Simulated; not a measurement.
# Pt2Al4, PBE: a self-consistent calculation at fixed positions

Program: an electronic-structure code (development build), plane waves with its own PAW datasets. The cell is strained, with displaced atoms. It was generated, and needn't be a real material.

## Input

Lengths are in Å, energies in eV and positions fractional. Keys for the starting density, mixing and convergence are left out.

```yaml
crystal:
  lattice:
    - [-2.948164, -0.015552, 3.008681]
    - [2.945322, 0.041116, 3.005839]
    - [0.056667, 5.866166, 0.025564]
  atoms:
    - { symbol: Pt, position: [0.932185, 0.004756, 0.041283] }
    - { symbol: Pt, position: [0.581229, 0.533938, 0.500334] }
    - { symbol: Al, position: [0.962791, 0.497465, 0.198199] }
    - { symbol: Al, position: [0.526329, 0.947644, 0.76383] }
    - { symbol: Al, position: [0.047175, 0.535838, 0.742087] }
    - { symbol: Al, position: [0.534124, 0.03857, 0.219485] }
kpoints:
  mp_grid: { grid: [4, 4, 3], shift: [0.0, 0.5, 0.0] }
magnetization:
  spin_polarized: false
scf:
  occupations: { method: fermi_dirac }
  lower_state_search: "off"
hamiltonian:
  pseudopotentials: { kind: paw }
  xc: pbe
basis:
  ecutwfc: 420
```

## Result

- Free energy: -27197.7045 eV per cell, -4532.9508 eV per atom (its zero depends on the PAW datasets)
- Energy extrapolated to zero smearing: -27197.6567 eV per cell
- Valence electrons: 48
- k-points at the start of the run: 24
- Spin: not polarised

Electrons near each atom are the smooth valence density's integral over a sphere (radii in Å: Pt 1.40, Al 1.40). The spheres may overlap, only waves up to 11 Å⁻¹ are summed, and the values aren't ionic charges.

| Atom | Electrons |
|---|---|
| Pt 1 | 17.68 |
| Pt 2 | 17.27 |
| Al 3 | 2.78 |
| Al 4 | 2.42 |
| Al 5 | 2.26 |
| Al 6 | 3.17 |

Long-wave Fourier components of the smooth valence density, as its integral over the cell times exp(-iG·r), in electrons:

| h k l | d, Å | Re | Im |
|---|---|---|---|
| 0 0 1 | 5.865 | 0.54 | -3.89 |
| 1 0 0 | 4.211 | 0.52 | 13.0 |
| 0 1 0 | 4.207 | 0.25 | 2.92 |
| 0 1 1 | 3.451 | 22.9 | -6.26 |
| 1 0 -1 | 3.433 | 19.5 | 2.02 |
| 1 0 1 | 3.408 | 22.9 | -3.81 |
| 0 1 -1 | 3.387 | 24.2 | 0.26 |
| 1 1 0 | 3.007 | 16.4 | -2.73 |
| 1 -1 0 | 2.946 | 18.0 | 1.79 |
| 0 0 2 | 2.933 | 18.3 | -5.83 |
| 1 1 1 | 2.685 | 2.18 | 7.90 |
| 1 1 -1 | 2.667 | 0.23 | 12.4 |
| 1 -1 -1 | 2.653 | -1.97 | 9.10 |
| 1 -1 1 | 2.613 | -0.13 | 4.71 |

This state isn't known to be the ground state.
